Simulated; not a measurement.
# Sr2ZnN2, r2SCANh: a self-consistent calculation at fixed positions

Program: an electronic-structure code (development build), plane waves with its own PAW datasets. The cell is strained, with displaced atoms. It was generated, and needn't be a real material.

## Input

Lengths are in Å, energies in eV and positions fractional. Keys for the starting density, mixing and convergence are left out.

```yaml
crystal:
  lattice:
    - [0.155816, 3.918976, 0.035754]
    - [3.952759, 0.155816, -0.095989]
    - [2.215253, 1.97744, -6.347713]
  atoms:
    - { symbol: Sr, position: [0.346489, 0.340407, 0.317553] }
    - { symbol: Sr, position: [0.658162, 0.656352, 0.687825] }
    - { symbol: Zn, position: [4.2e-05, 0.004611, 0.997531] }
    - { symbol: "N", position: [0.150193, 0.162528, 0.711809] }
    - { symbol: "N", position: [0.858157, 0.851752, 0.295949] }
kpoints:
  mp_grid: { grid: [3, 3, 2], shift: [0, 0, 0] }
magnetization:
  spin_polarized: false
scf:
  occupations: { method: fermi_dirac }
hamiltonian:
  pseudopotentials: { kind: paw }
  xc: r2scanh
basis:
  ecutwfc: 500
```

## Result

The hybrid ran on the mesh above. Its free energy and density were then corrected to a 5×5×3 mesh, by adding the change that an r2SCAN run showed between the two meshes.

- Free energy: -11207.7525 eV per cell, -2241.5505 eV per atom (its zero depends on the PAW datasets)
- Valence electrons: 42
- k-points at the start of the run: 10
- Spin: not polarised

Electrons near each atom are the smooth valence density's integral over a sphere (radii in Å: Sr 1.40, Zn 1.40, N 1.02). The spheres may overlap, only waves up to 11 Å⁻¹ are summed, and the values aren't ionic charges.

| Atom | Electrons |
|---|---|
| Sr 1 | 8.09 |
| Sr 2 | 8.10 |
| Zn 3 | 11.97 |
| N 4 | 4.81 |
| N 5 | 4.76 |

Long-wave Fourier components of the smooth valence density, as the integral over the cell of the density times exp(-iG·r), in electrons:

| h k l | d, Å | Re | Im |
|---|---|---|---|
| 0 0 1 | 6.311 | 1.88 | 0.33 |
| 0 1 1 | 3.816 | 8.41 | -0.47 |
| 1 0 0 | 3.757 | 7.95 | -0.04 |
| 1 0 1 | 3.712 | 8.12 | 0.08 |
| 0 1 0 | 3.707 | 7.66 | -0.54 |
| 0 0 2 | 3.155 | -4.85 | 0.83 |
| 0 1 2 | 2.951 | 11.1 | 0.39 |
| 1 0 -1 | 2.895 | 10.7 | -0.10 |
| 1 1 1 | 2.893 | 23.9 | -0.95 |
| 1 0 2 | 2.833 | 10.6 | 0.30 |
| 0 1 -1 | 2.805 | 10.3 | -0.01 |
| 1 -1 0 | 2.670 | 22.0 | 0.15 |
| 1 1 2 | 2.651 | 3.30 | 0.30 |
| 1 1 0 | 2.608 | 2.71 | -0.09 |

This state isn't known to be the ground state.
